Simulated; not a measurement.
# HSiGaCa, r2SCAN: a self-consistent calculation at fixed positions

Program: an electronic-structure code (development build), plane waves with its own PAW datasets. The cell is strained, with displaced atoms. It was generated, and needn't be a real material.

## Input

Lengths are in Å, energies in eV and positions fractional. Keys for the starting density, mixing and convergence are left out.

```yaml
crystal:
  lattice:
    - [4.160176, 0.024914, 0.023717]
    - [-2.058512, 3.579453, 0.002463]
    - [0.027611, 0.019253, 4.794982]
  atoms:
    - { symbol: H, position: [0.661818, 0.332957, 0.928581] }
    - { symbol: Si, position: [0.334804, 0.663332, 0.425695] }
    - { symbol: Ga, position: [0.66452, 0.331474, 0.550656] }
    - { symbol: Ca, position: [0.994522, 0.993339, 0.00047] }
kpoints:
  mp_grid: { grid: [5, 5, 4], shift: [0.5, 0.0, 0.0] }
magnetization:
  spin_polarized: false
scf:
  occupations: { method: fermi_dirac }
  lower_state_search: "off"
hamiltonian:
  pseudopotentials: { kind: paw }
  xc: r2scan
basis:
  ecutwfc: 500
```

## Result

- Free energy: -6268.7473 eV per cell, -1567.1868 eV per atom (its zero depends on the PAW datasets)
- Energy extrapolated to zero smearing: -6268.7470 eV per cell
- Valence electrons: 28
- k-points at the start of the run: 51
- Spin: not polarised

Electrons near each atom are the smooth valence density's integral over a sphere (radii in Å: H 0.66, Si 1.40, Ga 1.40, Ca 1.40). The spheres may overlap, only waves up to 11 Å⁻¹ are summed, and the values aren't ionic charges.

| Atom | Electrons |
|---|---|
| H 1 | 0.67 |
| Si 2 | 3.36 |
| Ga 3 | 12.22 |
| Ca 4 | 8.38 |

Long-wave Fourier components of the smooth valence density, as its integral over the cell times exp(-iG·r), in electrons:

| h k l | d, Å | Re | Im |
|---|---|---|---|
| 0 0 1 | 4.795 | -4.36 | 2.66 |
| 1 0 0 | 3.619 | -0.06 | 7.96 |
| 0 1 0 | 3.592 | 0.16 | -7.61 |
| 1 -1 0 | 3.581 | 0.17 | -7.84 |
| 1 0 1 | 2.908 | 6.80 | -7.19 |
| 0 1 1 | 2.885 | 12.7 | 5.03 |
| 1 -1 1 | 2.877 | 12.7 | 4.65 |
| 1 0 -1 | 2.869 | 12.8 | -4.44 |
| 0 1 -1 | 2.864 | 6.51 | 7.61 |
| 1 -1 -1 | 2.861 | 6.56 | 7.31 |
| 0 0 2 | 2.397 | 11.5 | -4.00 |
| 1 1 0 | 2.086 | 11.5 | 0.48 |
| 2 -1 0 | 2.080 | 11.4 | 0.23 |
| 1 -2 0 | 2.065 | 11.3 | -0.24 |

This state isn't known to be the ground state.
